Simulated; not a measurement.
# Cs3CeF6, revPBE: a self-consistent calculation at fixed positions

Program: an electronic-structure code (development build), plane waves with its own PAW datasets. The cell matches entry 1527530 of the Crystallography Open Database, at 0.970 times its volume per atom.

## Input

Lengths are in Å, energies in eV and positions fractional. Keys for the starting density, mixing and convergence are left out.

```yaml
crystal:
  lattice:
    - [0.0, 4.915228, 4.915228]
    - [4.915228, 0.0, 4.915228]
    - [4.915228, 4.915228, 0.0]
  atoms:
    - { symbol: Cs, position: [0.5, 0.5, 0.5] }
    - { symbol: Cs, position: [0.25, 0.25, 0.25] }
    - { symbol: Cs, position: [0.75, 0.75, 0.75] }
    - { symbol: Ce, position: [0.0, 0.0, 0.0] }
    - { symbol: F, position: [0.8, 0.2, 0.2] }
    - { symbol: F, position: [0.2, 0.8, 0.2] }
    - { symbol: F, position: [0.2, 0.8, 0.8] }
    - { symbol: F, position: [0.8, 0.2, 0.8] }
    - { symbol: F, position: [0.2, 0.2, 0.8] }
    - { symbol: F, position: [0.8, 0.8, 0.2] }
kpoints:
  mp_grid: { grid: [3, 3, 3], shift: [0.0, 0.0, 0.0] }
magnetization:
  spin_polarized: false
scf:
  occupations: { method: fermi_dirac, width: 0.0549 }
  lower_state_search: "off"
hamiltonian:
  pseudopotentials: { kind: paw }
  xc: revpbe
basis:
  ecutwfc: 420
```

## Result

- Free energy: -28484.0693 eV per cell, -2848.4069 eV per atom (its zero depends on the PAW datasets)
- Energy extrapolated to zero smearing: -28484.0304 eV per cell
- Valence electrons: 81
- k-points at the start of the run: 4
- Spin: not polarised

Electrons near each atom are the smooth valence density's integral over a sphere (radii in Å: Cs 1.40, Ce 1.40, F 0.96). The spheres may overlap, only waves up to 11 Å⁻¹ are summed, and the values aren't ionic charges.

| Atom | Electrons |
|---|---|
| Cs 1 | 6.72 |
| Cs 2 | 6.69 |
| Cs 3 | 6.69 |
| Ce 4 | 10.78 |
| F 5 | 6.80 |
| F 6 | 6.80 |
| F 7 | 6.80 |
| F 8 | 6.80 |
| F 9 | 6.80 |
| F 10 | 6.80 |

Long-wave Fourier components of the smooth valence density, as its integral over the cell times exp(-iG·r), in electrons:

| h k l | d, Å | Re | Im |
|---|---|---|---|
| 0 0 1 | 5.676 | 14.8 | 0.00 |
| 0 1 0 | 5.676 | 14.8 | 0.00 |
| 1 0 0 | 5.676 | 14.8 | 0.00 |
| 1 1 1 | 5.676 | 14.8 | 0.00 |
| 0 1 1 | 4.915 | 18.0 | 0.00 |
| 1 0 1 | 4.915 | 18.0 | 0.00 |
| 1 1 0 | 4.915 | 18.0 | 0.00 |
| 0 1 -1 | 3.476 | 10.1 | 0.00 |
| 1 0 -1 | 3.476 | 10.1 | 0.00 |
| 1 1 2 | 3.476 | 10.1 | 0.00 |
| 1 2 1 | 3.476 | 10.1 | 0.00 |
| 1 -1 0 | 3.476 | 10.1 | 0.00 |
| 2 1 1 | 3.476 | 10.1 | 0.00 |
| 0 1 2 | 2.964 | -0.42 | 0.00 |

This state isn't known to be the ground state.
